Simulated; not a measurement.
# Se6HfCs2, Hartree-Fock: a self-consistent calculation at fixed positions

Program: an electronic-structure code (development build), plane waves with its own PAW datasets. The cell is a known structure type with other elements put in, at an estimated volume. It was generated, and needn't be a real material.

## Input

Lengths are in Å, energies in eV and positions fractional. Keys for the starting density, mixing and convergence are left out.

```yaml
crystal:
  lattice:
    - [0.0, 5.231846, 5.231846]
    - [5.231846, 0.0, 5.231846]
    - [5.231846, 5.231846, 0.0]
  atoms:
    - { symbol: Se, position: [0.7563, 0.2437, 0.2437] }
    - { symbol: Se, position: [0.2437, 0.7563, 0.2437] }
    - { symbol: Se, position: [0.2437, 0.7563, 0.7563] }
    - { symbol: Se, position: [0.7563, 0.2437, 0.7563] }
    - { symbol: Se, position: [0.2437, 0.2437, 0.7563] }
    - { symbol: Se, position: [0.7563, 0.7563, 0.2437] }
    - { symbol: Hf, position: [0.0, 0.0, 0.0] }
    - { symbol: Cs, position: [0.25, 0.25, 0.25] }
    - { symbol: Cs, position: [0.75, 0.75, 0.75] }
kpoints:
  mp_grid: { grid: [2, 2, 2], shift: [0, 0, 0] }
magnetization:
  spin_polarized: false
scf:
  occupations: { method: fermi_dirac, width: 0.0179 }
hamiltonian:
  pseudopotentials: { kind: paw }
  xc: hf
basis:
  ecutwfc: 420
```

## Result

The hybrid ran on the mesh above. Its free energy and density were then corrected to a 3×3×3 mesh, by adding the change that a PBE run showed between the two meshes.

- Free energy: -59383.5959 eV per cell, -6598.1773 eV per atom (its zero depends on the PAW datasets)
- Valence electrons: 140
- k-points at the start of the run: 3
- Spin: not polarised

Electrons near each atom are the smooth valence density's integral over a sphere (radii in Å: Se 1.40, Hf 1.40, Cs 1.40). The spheres may overlap, only waves up to 11 Å⁻¹ are summed, and the values aren't ionic charges.

| Atom | Electrons |
|---|---|
| Se 1 | 14.81 |
| Se 2 | 14.81 |
| Se 3 | 14.81 |
| Se 4 | 14.81 |
| Se 5 | 14.81 |
| Se 6 | 14.81 |
| Hf 7 | 24.03 |
| Cs 8 | 6.72 |
| Cs 9 | 6.72 |

Long-wave Fourier components of the smooth valence density, as its integral over the cell times exp(-iG·r), in electrons:

| h k l | d, Å | Re | Im |
|---|---|---|---|
| 0 1 0 | 6.041 | 26.3 | 0.00 |
| 1 0 0 | 6.041 | 26.3 | 0.00 |
| 1 1 1 | 6.041 | 26.3 | 0.00 |
| 0 0 1 | 6.041 | 26.3 | 0.00 |
| 0 1 1 | 5.232 | 38.0 | 0.00 |
| 1 0 1 | 5.232 | 38.0 | 0.00 |
| 1 1 0 | 5.232 | 38.0 | 0.00 |
| 1 1 2 | 3.700 | 3.60 | 0.00 |
| 1 -1 0 | 3.700 | 3.60 | 0.00 |
| 0 1 -1 | 3.700 | 3.60 | 0.00 |
| 1 0 -1 | 3.700 | 3.60 | 0.00 |
| 1 2 1 | 3.700 | 3.60 | 0.00 |
| 2 1 1 | 3.700 | 3.60 | 0.00 |
| 0 2 1 | 3.155 | 16.9 | 0.00 |

This state isn't known to be the ground state.
